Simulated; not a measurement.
# S, a composed functional: a self-consistent calculation at fixed positions

Program: an electronic-structure code (development build), plane waves with its own PAW datasets. The system is an isolated atom, molecule or cluster in a periodic box.

## Input

Lengths are in Å, energies in eV and positions fractional. Keys for the starting density, mixing and convergence are left out.

```yaml
crystal:
  lattice:
    - [11.043047, 0.0, 0.0]
    - [0.0, 11.576546, 0.0]
    - [0.0, 0.0, 11.767206]
  atoms:
    - { symbol: S, position: [0.998233, 0.7833, 0.616602] }
kpoints:
  mp_grid: { grid: [1, 1, 1], shift: [0.0, 0.0, 0.0] }
magnetization:
  spin_polarized: false
scf:
  occupations: { method: fermi_dirac }
  lower_state_search: "off"
hamiltonian:
  pseudopotentials: { kind: paw }
  xc:
    exchange: { pbe: { weight: 1.0, kappa: 1.203, mu: 0.2633 } }
    correlation: { pbe: { weight: 1.0, beta: 0.0605 } }
basis:
  ecutwfc: 420
```

## Result

- Free energy: -910.9487 eV per cell, -910.9487 eV per atom (its zero depends on the PAW datasets)
- Energy extrapolated to zero smearing: -910.7578 eV per cell
- Valence electrons: 6
- k-points at the start of the run: 1
- Spin: not polarised

Electrons near each atom are the smooth valence density's integral over a sphere (radii in Å: S 1.32). The spheres may overlap, only waves up to 11 Å⁻¹ are summed, and the values aren't ionic charges.

| Atom | Electrons |
|---|---|
| S 1 | 4.70 |

Long-wave Fourier components of the smooth valence density, as its integral over the cell times exp(-iG·r), in electrons:

| h k l | d, Å | Re | Im |
|---|---|---|---|
| 0 0 1 | 11.767 | -4.20 | 3.78 |
| 0 1 0 | 11.576 | 1.17 | 5.51 |
| 1 0 0 | 11.043 | 5.60 | 0.06 |
| 0 1 1 | 8.252 | -4.29 | -3.12 |
| 0 1 -1 | 8.252 | 2.65 | -4.60 |
| 1 0 1 | 8.053 | -3.96 | 3.49 |
| 1 0 -1 | 8.053 | -3.89 | -3.57 |
| 1 1 0 | 7.991 | 1.04 | 5.16 |
| 1 -1 0 | 7.991 | 1.15 | -5.14 |
| 1 1 1 | 6.611 | -3.98 | -2.97 |
| 1 1 -1 | 6.611 | 2.53 | -4.27 |
| 1 -1 1 | 6.611 | 2.43 | 4.33 |
| 1 -1 -1 | 6.611 | -4.05 | 2.88 |
| 0 0 2 | 5.884 | 0.50 | -4.70 |

This state isn't known to be the ground state.
